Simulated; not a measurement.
# Sb2Rb2Ta2, r2SCAN: a self-consistent calculation at fixed positions

Program: an electronic-structure code (development build), plane waves with its own PAW datasets. The cell is a known structure type with other elements put in, at an estimated volume. It was generated, and needn't be a real material.

## Input

Lengths are in Å, energies in eV and positions fractional. Keys for the starting density, mixing and convergence are left out.

```yaml
crystal:
  lattice:
    - [4.750258, 0.0, 0.0]
    - [0.0, 4.750258, 0.0]
    - [0.0, 0.0, 8.495443]
  atoms:
    - { symbol: Sb, position: [0.0, 0.5, 0.178] }
    - { symbol: Sb, position: [0.5, 0.0, 0.822] }
    - { symbol: Rb, position: [0.0, 0.5, 0.646] }
    - { symbol: Rb, position: [0.5, 0.0, 0.354] }
    - { symbol: Ta, position: [0.0, 0.0, 0.0] }
    - { symbol: Ta, position: [0.5, 0.5, 0.0] }
kpoints:
  mp_grid: { grid: [4, 4, 2], shift: [0.5, 0.5, 0.5] }
magnetization:
  spin_polarized: false
scf:
  occupations: { method: fermi_dirac }
  lower_state_search: "off"
hamiltonian:
  pseudopotentials: { kind: paw }
  xc: r2scan
basis:
  ecutwfc: 500
```

## Result

- Free energy: -39442.4510 eV per cell, -6573.7418 eV per atom (its zero depends on the PAW datasets)
- Energy extrapolated to zero smearing: -39442.3539 eV per cell
- Valence electrons: 74
- k-points at the start of the run: 3
- Spin: not polarised

Electrons near each atom are the smooth valence density's integral over a sphere (radii in Å: Sb 1.40, Rb 1.40, Ta 1.40). The spheres may overlap, only waves up to 11 Å⁻¹ are summed, and the values aren't ionic charges.

| Atom | Electrons |
|---|---|
| Sb 1 | 13.33 |
| Sb 2 | 13.33 |
| Rb 3 | 7.49 |
| Rb 4 | 7.49 |
| Ta 5 | 11.03 |
| Ta 6 | 11.03 |

Long-wave Fourier components of the smooth valence density, as its integral over the cell times exp(-iG·r), in electrons:

| h k l | d, Å | Re | Im |
|---|---|---|---|
| 0 0 1 | 8.495 | 26.3 | 0.00 |
| 0 0 2 | 4.248 | 0.70 | 0.00 |
| 0 1 1 | 4.146 | 0.00 | 11.0 |
| 0 1 -1 | 4.146 | 0.00 | -11.0 |
| 1 0 1 | 4.146 | 0.00 | -11.0 |
| 1 0 -1 | 4.146 | 0.00 | 11.0 |
| 1 1 0 | 3.359 | -14.3 | 0.00 |
| 1 -1 0 | 3.359 | -14.3 | 0.00 |
| 0 1 2 | 3.166 | 0.00 | 23.1 |
| 0 1 -2 | 3.166 | 0.00 | -23.1 |
| 1 0 2 | 3.166 | 0.00 | -23.1 |
| 1 0 -2 | 3.166 | 0.00 | 23.1 |
| 1 1 1 | 3.124 | 11.1 | 0.00 |
| 1 1 -1 | 3.124 | 11.1 | 0.00 |

This state isn't known to be the ground state.
